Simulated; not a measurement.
# Ge4Zn4P8, r2SCAN: a self-consistent calculation at fixed positions

Program: an electronic-structure code (development build), plane waves with its own PAW datasets. The cell is a slab in vacuum. It was generated, and needn't be a real material.

## Input

Lengths are in Å, energies in eV and positions fractional. Keys for the starting density, mixing and convergence are left out.

```yaml
crystal:
  lattice:
    - [5.38379, 0.0, 0.0]
    - [2.68697, -5.966511, 0.0]
    - [0.0, 0.0, 19.946517]
  atoms:
    - { symbol: Ge, position: [0.451655, 0.066829, 0.043698] }
    - { symbol: Ge, position: [0.269197, 0.427622, 0.292693] }
    - { symbol: Ge, position: [0.165012, 0.667615, 0.105222] }
    - { symbol: Ge, position: [0.969792, 0.026065, 0.355605] }
    - { symbol: Zn, position: [0.875214, 0.24835, 0.170809] }
    - { symbol: Zn, position: [0.671513, 0.608149, 0.416623] }
    - { symbol: Zn, position: [0.566053, 0.833937, 0.231697] }
    - { symbol: Zn, position: [0.360434, 0.211538, 0.479079] }
    - { symbol: P, position: [0.352727, 0.784916, 0.014407] }
    - { symbol: P, position: [0.162497, 0.143821, 0.264435] }
    - { symbol: P, position: [0.463557, 0.533553, 0.199873] }
    - { symbol: P, position: [0.246979, 0.905532, 0.449084] }
    - { symbol: P, position: [0.765364, 0.948061, 0.139095] }
    - { symbol: P, position: [0.552545, 0.315728, 0.386083] }
    - { symbol: P, position: [0.076203, 0.354953, 0.075851] }
    - { symbol: P, position: [0.866174, 0.737568, 0.325686] }
kpoints:
  mp_grid: { grid: [4, 3, 1], shift: [0.5, 0.5, 0.0] }
magnetization:
  spin_polarized: false
scf:
  occupations: { method: methfessel_paxton, width: 0.0114 }
  lower_state_search: "off"
hamiltonian:
  pseudopotentials: { kind: paw }
  xc: r2scan
basis:
  ecutwfc: 500
```

## Result

- Free energy: -36585.2695 eV per cell, -2286.5793 eV per atom (its zero depends on the PAW datasets)
- Energy extrapolated to zero smearing: -36585.2695 eV per cell
- Valence electrons: 144
- k-points at the start of the run: 6
- Spin: not polarised

Electrons near each atom are the smooth valence density's integral over a sphere (radii in Å: Ge 1.40, Zn 1.40, P 1.39). The spheres may overlap, only waves up to 11 Å⁻¹ are summed, and the values aren't ionic charges.

| Atom | Electrons |
|---|---|
| Ge 1 | 13.11 |
| Ge 2 | 13.26 |
| Ge 3 | 13.17 |
| Ge 4 | 13.25 |
| Zn 5 | 11.56 |
| Zn 6 | 11.28 |
| Zn 7 | 11.52 |
| Zn 8 | 11.06 |
| P 9 | 4.39 |
| P 10 | 4.72 |
| P 11 | 4.63 |
| P 12 | 4.45 |
| P 13 | 4.61 |
| P 14 | 4.66 |
| P 15 | 4.51 |
| P 16 | 4.65 |

Long-wave Fourier components of the smooth valence density, as its integral over the cell times exp(-iG·r), in electrons:

| h k l | d, Å | Re | Im |
|---|---|---|---|
| 0 0 1 | 19.947 | 0.01 | -91.3 |
| 0 0 2 | 9.973 | -0.82 | 0.68 |
| 0 0 3 | 6.649 | 2.22 | -28.4 |
| 0 1 0 | 5.966 | 8.27 | -4.45 |
| 0 1 1 | 5.716 | 4.14 | 7.51 |
| 0 1 -1 | 5.716 | 4.96 | 7.90 |
| 0 1 2 | 5.120 | 11.4 | -3.96 |
| 0 1 -2 | 5.120 | 7.50 | -2.44 |
| 0 0 4 | 4.987 | -1.43 | -4.20 |
| 1 0 0 | 4.909 | -9.59 | -15.1 |
| 1 1 0 | 4.906 | -7.60 | 1.99 |
| 1 0 1 | 4.767 | -1.68 | -8.30 |
| 1 0 -1 | 4.767 | 4.03 | -4.16 |
| 1 1 1 | 4.764 | 0.05 | 2.88 |

This state isn't known to be the ground state.
